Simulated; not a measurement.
# Mg4Pt2Si2, a composed functional: a self-consistent calculation at fixed positions

Program: an electronic-structure code (development build), plane waves with its own PAW datasets. The cell matches entry 9007784 of the Crystallography Open Database, at 1.043 times its volume per atom.

## Input

Lengths are in Å, energies in eV and positions fractional. Keys for the starting density, mixing and convergence are left out.

```yaml
crystal:
  lattice:
    - [2.157155, 3.7363, 0.0]
    - [-2.157155, 3.7363, 0.0]
    - [0.0, 0.0, 8.663101]
  atoms:
    - { symbol: Mg, position: [0.33333, 0.33334, 0.5782] }
    - { symbol: Mg, position: [0.66666, 0.66667, 0.0782] }
    - { symbol: Mg, position: [0.33333, 0.33334, 0.9218] }
    - { symbol: Mg, position: [0.66667, 0.66667, 0.4218] }
    - { symbol: Pt, position: [0.33333, 0.33334, 0.25] }
    - { symbol: Pt, position: [0.66666, 0.66667, 0.75] }
    - { symbol: Si, position: [0.0, 0.0, 0.25] }
    - { symbol: Si, position: [0.0, 0.0, 0.75] }
kpoints:
  mp_grid: { grid: [5, 5, 2], shift: [0.0, 0.0, 0.5] }
magnetization:
  spin_polarized: false
scf:
  occupations: { method: gaussian, width: 0.0144 }
  lower_state_search: "off"
hamiltonian:
  pseudopotentials: { kind: paw }
  xc: { exchange: slater, correlation: pbe }
basis:
  ecutwfc: 420
```

## Result

- Free energy: -33058.8683 eV per cell, -4132.3585 eV per atom (its zero depends on the PAW datasets)
- Energy extrapolated to zero smearing: -33058.8674 eV per cell
- Valence electrons: 84
- k-points at the start of the run: 5
- Spin: not polarised

Electrons near each atom are the smooth valence density's integral over a sphere (radii in Å: Mg 1.40, Pt 1.40, Si 1.40). The spheres may overlap, only waves up to 11 Å⁻¹ are summed, and the values aren't ionic charges.

| Atom | Electrons |
|---|---|
| Mg 1 | 9.07 |
| Mg 2 | 9.07 |
| Mg 3 | 9.07 |
| Mg 4 | 9.07 |
| Pt 5 | 17.11 |
| Pt 6 | 17.11 |
| Si 7 | 3.38 |
| Si 8 | 3.38 |

Long-wave Fourier components of the smooth valence density, as its integral over the cell times exp(-iG·r), in electrons:

| h k l | d, Å | Re | Im |
|---|---|---|---|
| 0 0 2 | 4.332 | -14.2 | 0.00 |
| 0 1 0 | 3.736 | -25.0 | 0.00 |
| 1 0 0 | 3.736 | -25.0 | 0.00 |
| 1 1 0 | 3.736 | -25.0 | 0.00 |
| 0 1 1 | 3.431 | -8.73 | 0.00 |
| 0 1 -1 | 3.431 | 8.73 | 0.00 |
| 1 0 1 | 3.431 | -8.73 | 0.00 |
| 1 0 -1 | 3.431 | 8.73 | 0.00 |
| 1 1 1 | 3.431 | 8.73 | 0.00 |
| 1 1 -1 | 3.431 | -8.73 | 0.00 |
| 0 1 2 | 2.829 | 0.90 | 0.00 |
| 0 1 -2 | 2.829 | 0.90 | 0.00 |
| 1 0 2 | 2.829 | 0.90 | 0.00 |
| 1 0 -2 | 2.829 | 0.90 | 0.00 |

This state isn't known to be the ground state.
